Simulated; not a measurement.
# Tb2Pb6, PBE +U: a self-consistent calculation at fixed positions

Program: an electronic-structure code (development build), plane waves with its own PAW datasets. The cell matches entry 1522522 of the Crystallography Open Database, at 0.983 times its volume per atom.

## Input

Lengths are in Å, energies in eV and positions fractional. Keys for the starting density, mixing and convergence are left out.

```yaml
crystal:
  lattice:
    - [4.78590095, 4.78590095, 0.0]
    - [0.0, 4.78590095, 4.78590095]
    - [4.78590095, 0.0, 4.78590095]
  atoms:
    - { symbol: Tb, position: [0.0, 0.0, 0.0], spin: 6.0 }
    - { symbol: Tb, position: [0.5, 0.5, 0.5], spin: -6.0 }
    - { symbol: Pb, position: [0.0, 0.5, 0.0] }
    - { symbol: Pb, position: [0.5, 0.0, 0.5] }
    - { symbol: Pb, position: [0.0, 0.0, 0.5] }
    - { symbol: Pb, position: [0.5, 0.5, 0.0] }
    - { symbol: Pb, position: [0.0, 0.5, 0.5] }
    - { symbol: Pb, position: [0.5, 0.0, 0.0] }
kpoints:
  mp_grid: { grid: [3, 3, 3], shift: [0.0, 0.0, 0.0] }
magnetization:
  spin_polarized: true
scf:
  occupations: { method: fermi_dirac, width: 0.1228 }
hamiltonian:
  pseudopotentials: { kind: paw }
  xc: pbe
  hubbard:
    projectors: all-electron-ortho-atomic
    sites: [{ species: Tb, l: f, u_eff: 4.8 }]
basis:
  ecutwfc: 420
```

## Result

- Free energy: -91327.7179 eV per cell, -11415.9647 eV per atom (its zero depends on the PAW datasets)
- Energy extrapolated to zero smearing: -91327.5935 eV per cell
- Valence electrons: 122
- k-points at the start of the run: 14 (the crystal's symmetry wasn't imposed)
- Spin: collinear
- Total spin moment of the cell: about 0.0 μB

Electrons near each atom are the smooth valence density's integral over a sphere (radii in Å: Tb 1.40, Pb 1.40). The spheres may overlap, only waves up to 11 Å⁻¹ are summed, and the values aren't ionic charges. The spin moments are the program's own, from other spheres that don't overlap.

| Atom | Electrons | Spin moment, μB |
|---|---|---|
| Tb 1 | 16.68 | 6.07 |
| Tb 2 | 16.68 | -6.07 |
| Pb 3 | 12.09 | 0.00 |
| Pb 4 | 12.09 | 0.00 |
| Pb 5 | 12.09 | 0.00 |
| Pb 6 | 12.09 | 0.00 |
| Pb 7 | 12.09 | 0.00 |
| Pb 8 | 12.09 | 0.00 |

Long-wave Fourier components of the smooth valence density, as its integral over the cell times exp(-iG·r), in electrons:

| h k l | d, Å | Re | Im |
|---|---|---|---|
| 0 1 1 | 4.786 | 8.75 | 0.00 |
| 1 0 1 | 4.786 | 8.75 | 0.00 |
| 1 1 0 | 4.786 | 8.75 | 0.00 |
| 0 1 -1 | 3.384 | 8.02 | 0.00 |
| 1 0 -1 | 3.384 | 8.02 | 0.00 |
| 1 1 2 | 3.384 | 8.02 | 0.00 |
| 1 2 1 | 3.384 | 8.02 | 0.00 |
| 1 -1 0 | 3.384 | 8.02 | 0.00 |
| 2 1 1 | 3.384 | 8.02 | 0.00 |
| 0 0 2 | 2.763 | 62.3 | 0.00 |
| 0 2 0 | 2.763 | 62.2 | 0.00 |
| 2 0 0 | 2.763 | 62.3 | 0.00 |
| 2 2 2 | 2.763 | 62.2 | 0.00 |
| 0 2 2 | 2.393 | 52.5 | 0.00 |

This state isn't known to be the ground state. An open f shell has many self-consistent states, and a run often ends in a higher one.
